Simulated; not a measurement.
# Mn4FeGe2S7, a composed functional: a self-consistent calculation at fixed positions

Program: an electronic-structure code (development build), plane waves with its own PAW datasets. The cell is a known structure type with other elements put in, at an estimated volume. It was generated, and needn't be a real material.

## Input

Lengths are in Å, energies in eV and positions fractional. Keys for the starting density, mixing and convergence are left out.

```yaml
crystal:
  lattice:
    - [0.0, 5.41062118, 0.0]
    - [5.92690602, -2.70531059, 0.0]
    - [1.26832416, 0.0, -8.32646433]
  atoms:
    - { symbol: Mn, position: [0.84838, 0.28596, 0.06516] }
    - { symbol: Mn, position: [0.56242, 0.71404, 0.93484] }
    - { symbol: Mn, position: [0.42127, 0.42294, 0.35771] }
    - { symbol: Mn, position: [0.99833, 0.57706, 0.64229] }
    - { symbol: Fe, position: [0.72, 0.0, 0.5] }
    - { symbol: Ge, position: [0.15374, 0.85048, 0.21629] }
    - { symbol: Ge, position: [0.30326, 0.14952, 0.78371] }
    - { symbol: S, position: [0.9789, 0.0, 0.0] }
    - { symbol: S, position: [0.52764, 0.13668, 0.28209] }
    - { symbol: S, position: [0.39096, 0.86332, 0.71791] }
    - { symbol: S, position: [0.2366, 0.5678, 0.1469] }
    - { symbol: S, position: [0.6688, 0.4322, 0.8531] }
    - { symbol: S, position: [0.82728, 0.71376, 0.4182] }
    - { symbol: S, position: [0.11352, 0.28624, 0.5818] }
kpoints:
  mp_grid: { grid: [4, 3, 2], shift: [0.0, 0.0, 0.5] }
magnetization:
  spin_polarized: false
scf:
  occupations: { method: fermi_dirac }
  lower_state_search: "off"
hamiltonian:
  pseudopotentials: { kind: paw }
  xc: { exchange: r2scan, correlation: pbesol }
basis:
  ecutwfc: 500
```

## Result

- Free energy: -35096.0207 eV per cell, -2506.8586 eV per atom (its zero depends on the PAW datasets)
- Energy extrapolated to zero smearing: -35095.8295 eV per cell
- Valence electrons: 146
- k-points at the start of the run: 12
- Spin: not polarised

Electrons near each atom are the smooth valence density's integral over a sphere (radii in Å: Mn 1.40, Fe 1.40, Ge 1.40, S 1.32). The spheres may overlap, only waves up to 11 Å⁻¹ are summed, and the values aren't ionic charges.

| Atom | Electrons |
|---|---|
| Mn 1 | 14.53 |
| Mn 2 | 14.53 |
| Mn 3 | 14.53 |
| Mn 4 | 14.53 |
| Fe 5 | 15.56 |
| Ge 6 | 13.28 |
| Ge 7 | 13.28 |
| S 8 | 5.50 |
| S 9 | 5.55 |
| S 10 | 5.55 |
| S 11 | 5.60 |
| S 12 | 5.60 |
| S 13 | 5.54 |
| S 14 | 5.54 |

Long-wave Fourier components of the smooth valence density, as its integral over the cell times exp(-iG·r), in electrons:

| h k l | d, Å | Re | Im |
|---|---|---|---|
| 0 0 1 | 8.326 | -1.13 | 0.00 |
| 0 1 0 | 5.859 | -0.63 | 0.00 |
| 0 1 1 | 5.172 | -2.10 | 0.00 |
| 1 0 0 | 4.912 | -2.50 | 1.38 |
| 1 -1 0 | 4.912 | -2.49 | 1.38 |
| 0 1 -1 | 4.484 | -1.71 | 0.00 |
| 1 0 1 | 4.353 | -2.62 | -0.02 |
| 1 -1 -1 | 4.353 | -2.62 | -0.02 |
| 0 0 2 | 4.163 | 2.97 | 0.00 |
| 1 0 -1 | 4.119 | -0.67 | -0.81 |
| 1 -1 1 | 4.119 | -0.67 | -0.81 |
| 0 1 2 | 3.664 | 2.41 | 0.00 |
| 1 0 2 | 3.280 | 1.58 | 1.65 |
| 1 -1 -2 | 3.280 | 1.58 | 1.65 |

This state isn't known to be the ground state.
